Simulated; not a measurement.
# Hg2Er2Cs2Se5S, PBE: a self-consistent calculation at fixed positions

Program: an electronic-structure code (development build), plane waves with its own PAW datasets. The cell is a crystal's, with a point defect. It was generated, and needn't be a real material.

## Input

Lengths are in Å, energies in eV and positions fractional. Keys for the starting density, mixing and convergence are left out.

```yaml
crystal:
  lattice:
    - [4.354526, -0.088158, -0.029261]
    - [2.337181, -7.914334, -0.200268]
    - [0.075835, -0.265219, -10.828384]
  atoms:
    - { symbol: Hg, position: [0.488162, 0.08531, 0.753825] }
    - { symbol: Hg, position: [0.523498, 0.906668, 0.259714] }
    - { symbol: Er, position: [0.010348, 0.007196, 0.01269] }
    - { symbol: Er, position: [0.995075, 0.977737, 0.502802] }
    - { symbol: Cs, position: [0.801307, 0.498542, 0.749244] }
    - { symbol: Cs, position: [0.254327, 0.493081, 0.255484] }
    - { symbol: Se, position: [0.436239, 0.237092, 0.947867] }
    - { symbol: S, position: [0.640082, 0.735206, 0.44531] }
    - { symbol: Se, position: [0.627741, 0.759575, 0.047322] }
    - { symbol: Se, position: [0.394072, 0.256607, 0.551454] }
    - { symbol: Se, position: [0.046941, 0.853089, 0.752206] }
    - { symbol: Se, position: [0.934797, 0.09909, 0.237952] }
kpoints:
  mp_grid: { grid: [4, 3, 2], shift: [0.5, 0.5, 0.5] }
magnetization:
  spin_polarized: false
scf:
  occupations: { method: fermi_dirac }
  lower_state_search: "off"
hamiltonian:
  pseudopotentials: { kind: paw }
  xc: pbe
basis:
  ecutwfc: 420
```

## Result

- Free energy: -91400.4913 eV per cell, -7616.7076 eV per atom (its zero depends on the PAW datasets)
- Energy extrapolated to zero smearing: -91399.8716 eV per cell
- Valence electrons: 188
- k-points at the start of the run: 12
- Spin: not polarised

Electrons near each atom are the smooth valence density's integral over a sphere (radii in Å: Hg 1.40, Er 1.40, Cs 1.40, Se 1.40, S 1.32). The spheres may overlap, only waves up to 11 Å⁻¹ are summed, and the values aren't ionic charges.

| Atom | Electrons |
|---|---|
| Hg 1 | 18.73 |
| Hg 2 | 18.75 |
| Er 3 | 20.02 |
| Er 4 | 19.84 |
| Cs 5 | 6.70 |
| Cs 6 | 6.69 |
| Se 7 | 15.12 |
| S 8 | 5.31 |
| Se 9 | 15.01 |
| Se 10 | 15.02 |
| Se 11 | 15.02 |
| Se 12 | 15.17 |

Long-wave Fourier components of the smooth valence density, as its integral over the cell times exp(-iG·r), in electrons:

| h k l | d, Å | Re | Im |
|---|---|---|---|
| 0 0 1 | 10.819 | 9.74 | 2.27 |
| 0 1 0 | 7.859 | 79.1 | -4.08 |
| 0 1 1 | 6.507 | 17.7 | 0.68 |
| 0 1 -1 | 6.219 | -9.77 | 7.99 |
| 0 0 2 | 5.409 | 1.08 | -6.95 |
| 0 1 2 | 4.558 | 3.44 | -11.2 |
| 0 1 -2 | 4.360 | -2.12 | -5.86 |
| 1 1 0 | 4.238 | 1.51 | 17.3 |
| 1 0 0 | 4.151 | -4.24 | 1.07 |
| 1 1 1 | 3.979 | -28.1 | -13.7 |
| 0 2 0 | 3.929 | 14.0 | 4.24 |
| 1 1 -1 | 3.913 | 21.0 | -3.98 |
| 1 0 -1 | 3.877 | -16.9 | 9.93 |
| 1 0 1 | 3.875 | 4.57 | 4.73 |

This state isn't known to be the ground state.
